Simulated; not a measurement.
# As4Se6, PBE: a self-consistent calculation at fixed positions

Program: an electronic-structure code (development build), plane waves with its own PAW datasets. The cell is strained, with displaced atoms. It was generated, and needn't be a real material.

## Input

Lengths are in Å, energies in eV and positions fractional. Keys for the starting density, mixing and convergence are left out.

```yaml
crystal:
  lattice:
    - [0.037251, 3.804908, -0.120423]
    - [6.596315, -1.835692, -0.07316]
    - [0.987952, 0.307533, -9.461468]
  atoms:
    - { symbol: As, position: [0.227004, 0.437809, 0.859757] }
    - { symbol: As, position: [0.841189, 0.590696, 0.133364] }
    - { symbol: As, position: [0.66575, 0.228853, 0.546028] }
    - { symbol: As, position: [0.389807, 0.769723, 0.454479] }
    - { symbol: Se, position: [0.007699, 0.065448, 0.724748] }
    - { symbol: Se, position: [0.943889, 0.948103, 0.303645] }
    - { symbol: Se, position: [0.757588, 0.555293, 0.661139] }
    - { symbol: Se, position: [0.240948, 0.442369, 0.333336] }
    - { symbol: Se, position: [0.374169, 0.755422, 0.94757] }
    - { symbol: Se, position: [0.601844, 0.263185, 0.032642] }
kpoints:
  mp_grid: { grid: [5, 3, 2], shift: [0.0, 0.0, 0.0] }
magnetization:
  spin_polarized: false
scf:
  occupations: { method: methfessel_paxton, width: 0.1442 }
  lower_state_search: "off"
hamiltonian:
  pseudopotentials: { kind: paw }
  xc: pbe
basis:
  ecutwfc: 420
```

## Result

- Free energy: -52239.4201 eV per cell, -5223.9420 eV per atom (its zero depends on the PAW datasets)
- Energy extrapolated to zero smearing: -52239.4217 eV per cell
- Valence electrons: 156
- k-points at the start of the run: 16
- Spin: not polarised

Electrons near each atom are the smooth valence density's integral over a sphere (radii in Å: As 1.40, Se 1.40). The spheres may overlap, only waves up to 11 Å⁻¹ are summed, and the values aren't ionic charges.

| Atom | Electrons |
|---|---|
| As 1 | 13.94 |
| As 2 | 13.79 |
| As 3 | 13.73 |
| As 4 | 13.79 |
| Se 5 | 14.83 |
| Se 6 | 14.90 |
| Se 7 | 14.95 |
| Se 8 | 14.89 |
| Se 9 | 15.00 |
| Se 10 | 14.93 |

Long-wave Fourier components of the smooth valence density, as its integral over the cell times exp(-iG·r), in electrons:

| h k l | d, Å | Re | Im |
|---|---|---|---|
| 0 0 1 | 9.426 | -2.51 | 2.69 |
| 0 1 0 | 6.565 | -21.2 | 0.82 |
| 0 1 1 | 5.728 | -1.35 | 0.05 |
| 0 1 -1 | 5.101 | -21.5 | 0.77 |
| 0 0 2 | 4.713 | 4.13 | 6.35 |
| 0 1 2 | 4.073 | -15.4 | 4.77 |
| 1 0 0 | 3.661 | 0.06 | 3.09 |
| 1 -1 0 | 3.637 | -0.23 | 5.53 |
| 0 1 -2 | 3.623 | 6.41 | -3.24 |
| 1 0 1 | 3.528 | -6.37 | -7.73 |
| 1 -1 1 | 3.423 | -6.82 | -6.70 |
| 1 -1 -1 | 3.364 | -2.67 | -5.66 |
| 1 0 -1 | 3.309 | -3.93 | -3.58 |
| 0 2 0 | 3.283 | 2.97 | -0.82 |

This state isn't known to be the ground state.
